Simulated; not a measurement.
# Ba2Br2F2, a composed functional: a self-consistent calculation at fixed positions

Program: an electronic-structure code (development build), plane waves with its own PAW datasets. The cell is strained, with displaced atoms. It was generated, and needn't be a real material.

## Input

Lengths are in Å, energies in eV and positions fractional. Keys for the starting density, mixing and convergence are left out.

```yaml
crystal:
  lattice:
    - [4.549918, 0.012434, 0.000172]
    - [0.012434, 4.58269, -0.006973]
    - [0.000284, -0.01151, 7.512045]
  atoms:
    - { symbol: Ba, position: [0.222566, 0.24642, 0.185715] }
    - { symbol: Ba, position: [0.639732, 0.677155, 0.82529] }
    - { symbol: Br, position: [0.194902, 0.260965, 0.666154] }
    - { symbol: Br, position: [0.827286, 0.768373, 0.403393] }
    - { symbol: F, position: [0.727381, 0.162475, 0.97034] }
    - { symbol: F, position: [0.238313, 0.776536, 0.069586] }
kpoints:
  mp_grid: { grid: [4, 4, 3], shift: [0.0, 0.0, 0.0] }
magnetization:
  spin_polarized: false
scf:
  occupations: { method: fermi_dirac }
  lower_state_search: "off"
hamiltonian:
  pseudopotentials: { kind: paw }
  xc:
    exchange: { pbe: { weight: 1.0, kappa: 0.639, mu: 0.2038 } }
    correlation: { pbe: { weight: 1.0, beta: 0.0511 } }
basis:
  ecutwfc: 420
```

## Result

- Free energy: -19055.6750 eV per cell, -3175.9458 eV per atom (its zero depends on the PAW datasets)
- Energy extrapolated to zero smearing: -19055.6750 eV per cell
- Valence electrons: 48
- k-points at the start of the run: 26
- Spin: not polarised

Electrons near each atom are the smooth valence density's integral over a sphere (radii in Å: Ba 1.40, Br 1.40, F 0.96). The spheres may overlap, only waves up to 11 Å⁻¹ are summed, and the values aren't ionic charges.

| Atom | Electrons |
|---|---|
| Ba 1 | 7.37 |
| Ba 2 | 7.37 |
| Br 3 | 6.12 |
| Br 4 | 6.10 |
| F 5 | 6.69 |
| F 6 | 6.72 |

Long-wave Fourier components of the smooth valence density, as its integral over the cell times exp(-iG·r), in electrons:

| h k l | d, Å | Re | Im |
|---|---|---|---|
| 0 0 1 | 7.512 | 11.5 | -0.03 |
| 0 1 0 | 4.583 | 2.18 | 0.24 |
| 1 0 0 | 4.550 | 0.71 | -1.59 |
| 0 1 -1 | 3.917 | 1.91 | 1.56 |
| 0 1 1 | 3.907 | 3.94 | -3.43 |
| 1 0 1 | 3.892 | -10.1 | -4.78 |
| 1 0 -1 | 3.892 | 2.25 | 3.09 |
| 0 0 2 | 3.756 | 2.80 | -1.71 |
| 1 1 0 | 3.238 | -1.22 | -0.20 |
| 1 -1 0 | 3.220 | 2.86 | 2.58 |
| 1 1 -1 | 2.975 | 7.61 | 1.12 |
| 1 1 1 | 2.971 | 13.4 | -0.34 |
| 1 -1 1 | 2.962 | -13.2 | 3.73 |
| 1 -1 -1 | 2.957 | -7.70 | -0.13 |

This state isn't known to be the ground state.
